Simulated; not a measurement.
# Au2Ti, r2SCAN: a self-consistent calculation at fixed positions

Program: an electronic-structure code (development build), plane waves with its own PAW datasets. The cell is a known structure type with other elements put in, at an estimated volume. It was generated, and needn't be a real material.

## Input

Lengths are in Å, energies in eV and positions fractional. Keys for the starting density, mixing and convergence are left out.

```yaml
crystal:
  lattice:
    - [0.0, 2.768893, 2.768893]
    - [2.768893, 0.0, 2.768893]
    - [2.768893, 2.768893, 0.0]
  atoms:
    - { symbol: Au, position: [0.25, 0.25, 0.25] }
    - { symbol: Au, position: [0.75, 0.75, 0.75] }
    - { symbol: Ti, position: [0.0, 0.0, 0.0] }
kpoints:
  mp_grid: { grid: [6, 6, 6], shift: [0.0, 0.0, 0.0] }
magnetization:
  spin_polarized: false
scf:
  occupations: { method: fermi_dirac, width: 0.0184 }
  lower_state_search: "off"
hamiltonian:
  pseudopotentials: { kind: paw }
  xc: r2scan
basis:
  ecutwfc: 500
```

## Result

- Free energy: -28828.3496 eV per cell, -9609.4499 eV per atom (its zero depends on the PAW datasets)
- Energy extrapolated to zero smearing: -28828.3487 eV per cell
- Valence electrons: 50
- k-points at the start of the run: 16
- Spin: not polarised

Electrons near each atom are the smooth valence density's integral over a sphere (radii in Å: Au 1.40, Ti 1.40). The spheres may overlap, only waves up to 11 Å⁻¹ are summed, and the values aren't ionic charges.

| Atom | Electrons |
|---|---|
| Au 1 | 18.58 |
| Au 2 | 18.58 |
| Ti 3 | 12.27 |

Long-wave Fourier components of the smooth valence density, as its integral over the cell times exp(-iG·r), in electrons:

| h k l | d, Å | Re | Im |
|---|---|---|---|
| 0 0 1 | 3.197 | 7.70 | 0.00 |
| 0 1 0 | 3.197 | 7.70 | 0.00 |
| 1 0 0 | 3.197 | 7.70 | 0.00 |
| 1 1 1 | 3.197 | 7.70 | 0.00 |
| 0 1 1 | 2.769 | -14.8 | 0.00 |
| 1 0 1 | 2.769 | -14.8 | 0.00 |
| 1 1 0 | 2.769 | -14.8 | 0.00 |
| 0 1 -1 | 1.958 | 18.3 | 0.00 |
| 1 0 -1 | 1.958 | 18.3 | 0.00 |
| 1 1 2 | 1.958 | 18.3 | 0.00 |
| 1 2 1 | 1.958 | 18.3 | 0.00 |
| 1 -1 0 | 1.958 | 18.3 | 0.00 |
| 2 1 1 | 1.958 | 18.3 | 0.00 |
| 1 1 -1 | 1.670 | 3.60 | 0.00 |

This state isn't known to be the ground state.
